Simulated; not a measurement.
# Co2Ta4, r2SCAN: a self-consistent calculation at fixed positions

Program: an electronic-structure code (development build), plane waves with its own PAW datasets. The cell matches entry 1524529 of the Crystallography Open Database, at 0.990 times its volume per atom.

## Input

Lengths are in Å, energies in eV and positions fractional. Keys for the starting density, mixing and convergence are left out.

```yaml
crystal:
  lattice:
    - [0.0, 0.0, 4.951804]
    - [3.047417, -3.047417, 2.475902]
    - [3.047417, 3.047417, -2.475902]
  atoms:
    - { symbol: Co, position: [0.25, 0.0, 0.0] }
    - { symbol: Co, position: [0.75, 0.0, 0.0] }
    - { symbol: Ta, position: [0.6602, 0.5, 0.8204] }
    - { symbol: Ta, position: [0.1602, 0.1796, 0.5] }
    - { symbol: Ta, position: [0.3398, 0.5, 0.1796] }
    - { symbol: Ta, position: [0.8398, 0.8204, 0.5] }
kpoints:
  mp_grid: { grid: [5, 4, 4], shift: [0.0, 0.0, 0.0] }
magnetization:
  spin_polarized: false
scf:
  occupations: { method: fermi_dirac, width: 0.0192 }
  lower_state_search: "off"
hamiltonian:
  pseudopotentials: { kind: paw }
  xc: r2scan
basis:
  ecutwfc: 500
```

## Result

- Free energy: -50041.4658 eV per cell, -8340.2443 eV per atom (its zero depends on the PAW datasets)
- Energy extrapolated to zero smearing: -50041.4630 eV per cell
- Valence electrons: 86
- k-points at the start of the run: 27
- Spin: not polarised

Electrons near each atom are the smooth valence density's integral over a sphere (radii in Å: Co 1.39, Ta 1.40). The spheres may overlap, only waves up to 11 Å⁻¹ are summed, and the values aren't ionic charges.

| Atom | Electrons |
|---|---|
| Co 1 | 17.42 |
| Co 2 | 17.42 |
| Ta 3 | 11.33 |
| Ta 4 | 11.33 |
| Ta 5 | 11.33 |
| Ta 6 | 11.33 |

Long-wave Fourier components of the smooth valence density, as its integral over the cell times exp(-iG·r), in electrons:

| h k l | d, Å | Re | Im |
|---|---|---|---|
| 0 0 1 | 4.310 | 18.7 | 0.00 |
| 0 1 0 | 4.310 | 18.7 | 0.00 |
| 0 1 1 | 3.047 | 14.0 | 0.00 |
| 0 1 -1 | 3.047 | 14.0 | 0.00 |
| 2 1 -1 | 2.476 | -2.57 | 0.00 |
| 1 0 1 | 2.388 | -14.5 | 0.00 |
| 1 0 -2 | 2.388 | 14.5 | 0.00 |
| 1 1 1 | 2.388 | 14.5 | 0.00 |
| 1 1 -2 | 2.388 | -14.4 | 0.00 |
| 1 2 0 | 2.388 | -14.5 | 0.00 |
| 1 2 -1 | 2.388 | 14.4 | 0.00 |
| 1 -1 0 | 2.388 | 14.5 | 0.00 |
| 1 -1 -1 | 2.388 | -14.5 | 0.00 |
| 0 0 2 | 2.155 | 23.2 | 0.00 |

This state isn't known to be the ground state.
